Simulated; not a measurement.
# Sr2Bi8La2, a composed functional: a self-consistent calculation at fixed positions

Program: an electronic-structure code (development build), plane waves with its own PAW datasets. The cell is a known structure type with other elements put in, at an estimated volume. It was generated, and needn't be a real material.

## Input

Lengths are in Å, energies in eV and positions fractional. Keys for the starting density, mixing and convergence are left out.

```yaml
crystal:
  lattice:
    - [-1.533208, 0.0, 7.834404]
    - [6.872182, 0.0, 0.0]
    - [2.669487, 6.874867, 3.917202]
  atoms:
    - { symbol: Sr, position: [0.36411, 0.61411, 0.27178] }
    - { symbol: Sr, position: [0.63589, 0.38589, 0.72822] }
    - { symbol: Bi, position: [0.36766, 0.63307, 0.87344] }
    - { symbol: Bi, position: [0.7589, 0.99349, 0.87344] }
    - { symbol: Bi, position: [0.63234, 0.36693, 0.12656] }
    - { symbol: Bi, position: [0.2411, 0.00651, 0.12656] }
    - { symbol: Bi, position: [0.94483, 0.35436, 0.35398] }
    - { symbol: Bi, position: [0.70119, 0.79166, 0.35398] }
    - { symbol: Bi, position: [0.05517, 0.64564, 0.64602] }
    - { symbol: Bi, position: [0.29881, 0.20834, 0.64602] }
    - { symbol: La, position: [0.00076, 0.75076, 0.99848] }
    - { symbol: La, position: [0.99924, 0.24924, 0.00152] }
kpoints:
  mp_grid: { grid: [3, 3, 3], shift: [0.5, 0.5, 0.5] }
magnetization:
  spin_polarized: false
scf:
  occupations: { method: fermi_dirac }
  lower_state_search: "off"
hamiltonian:
  pseudopotentials: { kind: paw }
  xc:
    exchange: { pbe: { weight: 1.0, kappa: 0.66, mu: 0.2698 } }
    correlation: lda
basis:
  ecutwfc: 420
```

## Result

- Free energy: -120506.9534 eV per cell, -10042.2461 eV per atom (its zero depends on the PAW datasets)
- Energy extrapolated to zero smearing: -120506.7773 eV per cell
- Valence electrons: 162
- k-points at the start of the run: 10
- Spin: not polarised

Electrons near each atom are the smooth valence density's integral over a sphere (radii in Å: Sr 1.40, Bi 1.40, La 1.40). The spheres may overlap, only waves up to 11 Å⁻¹ are summed, and the values aren't ionic charges.

| Atom | Electrons |
|---|---|
| Sr 1 | 8.24 |
| Sr 2 | 8.24 |
| Bi 3 | 13.00 |
| Bi 4 | 13.00 |
| Bi 5 | 13.00 |
| Bi 6 | 13.00 |
| Bi 7 | 12.98 |
| Bi 8 | 12.98 |
| Bi 9 | 12.98 |
| Bi 10 | 12.98 |
| La 11 | 8.56 |
| La 12 | 8.56 |

Long-wave Fourier components of the smooth valence density, as its integral over the cell times exp(-iG·r), in electrons:

| h k l | d, Å | Re | Im |
|---|---|---|---|
| 0 0 1 | 6.875 | 20.2 | 0.00 |
| 1 0 0 | 6.807 | 7.32 | 0.00 |
| 1 0 1 | 6.807 | 7.32 | 0.00 |
| 0 1 0 | 6.055 | -12.4 | 0.00 |
| 0 1 1 | 6.055 | 12.4 | 0.00 |
| 1 -1 1 | 4.378 | 0.90 | 0.00 |
| 1 -1 -1 | 4.378 | -0.90 | 0.00 |
| 1 0 2 | 3.956 | -11.6 | 0.00 |
| 1 0 -1 | 3.956 | -11.6 | 0.00 |
| 2 0 1 | 3.917 | -5.77 | 0.00 |
| 1 1 0 | 3.872 | 6.28 | 0.00 |
| 1 1 2 | 3.872 | -6.28 | 0.00 |
| 0 1 2 | 3.791 | -10.7 | 0.00 |
| 0 1 -1 | 3.791 | 10.7 | 0.00 |

This state isn't known to be the ground state.
